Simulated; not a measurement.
# ScN5, a composed functional: a self-consistent calculation at fixed positions

Program: an electronic-structure code (development build), plane waves with its own PAW datasets. The system is an isolated atom, molecule or cluster in a periodic box.

## Input

Lengths are in Å, energies in eV and positions fractional. Keys for the starting density, mixing and convergence are left out.

```yaml
crystal:
  lattice:
    - [15.577397, 0.0, 0.0]
    - [0.0, 15.577397, 0.0]
    - [0.0, 0.0, 15.577397]
  atoms:
    - { symbol: Sc, position: [0.5, 0.5, 0.5] }
    - { symbol: "N", position: [0.638596933, 0.5, 0.5] }
    - { symbol: "N", position: [0.430701534, 0.620028465, 0.5] }
    - { symbol: "N", position: [0.430701534, 0.379971535, 0.5] }
    - { symbol: "N", position: [0.5, 0.5, 0.638596933] }
    - { symbol: "N", position: [0.5, 0.5, 0.361403067] }
kpoints:
  mp_grid: { grid: [1, 1, 1], shift: [0.0, 0.0, 0.0] }
magnetization:
  spin_polarized: false
scf:
  occupations: { method: gaussian, width: 0.0405 }
  lower_state_search: "off"
hamiltonian:
  pseudopotentials: { kind: paw }
  xc: { exchange: { b88: 0.8, rpw86: 0.2 }, correlation: pbe }
basis:
  ecutwfc: 420
```

## Result

- Free energy: -4047.9093 eV per cell, -674.6515 eV per atom (its zero depends on the PAW datasets)
- Energy extrapolated to zero smearing: -4047.9093 eV per cell
- Valence electrons: 36
- k-points at the start of the run: 1
- Spin: not polarised

Electrons near each atom are the smooth valence density's integral over a sphere (radii in Å: Sc 1.40, N 1.02). The spheres may overlap, only waves up to 11 Å⁻¹ are summed, and the values aren't ionic charges.

| Atom | Electrons |
|---|---|
| Sc 1 | 9.98 |
| N 2 | 4.16 |
| N 3 | 4.16 |
| N 4 | 4.16 |
| N 5 | 4.15 |
| N 6 | 4.15 |

Long-wave Fourier components of the smooth valence density, as its integral over the cell times exp(-iG·r), in electrons:

| h k l | d, Å | Re | Im |
|---|---|---|---|
| 0 0 1 | 15.577 | -31.7 | 0.00 |
| 0 1 0 | 15.577 | -32.6 | 0.00 |
| 1 0 0 | 15.577 | -32.6 | -0.40 |
| 0 1 1 | 11.015 | 28.4 | 0.00 |
| 0 1 -1 | 11.015 | 28.4 | 0.00 |
| 1 0 1 | 11.015 | 28.4 | 0.39 |
| 1 0 -1 | 11.015 | 28.4 | 0.39 |
| 1 1 0 | 11.015 | 29.5 | -0.75 |
| 1 -1 0 | 11.015 | 29.5 | -0.75 |
| 1 1 1 | 8.994 | -25.5 | 0.73 |
| 1 1 -1 | 8.994 | -25.5 | 0.73 |
| 1 -1 1 | 8.994 | -25.5 | 0.73 |
| 1 -1 -1 | 8.994 | -25.5 | 0.73 |
| 0 0 2 | 7.789 | 22.2 | 0.00 |

This state isn't known to be the ground state.
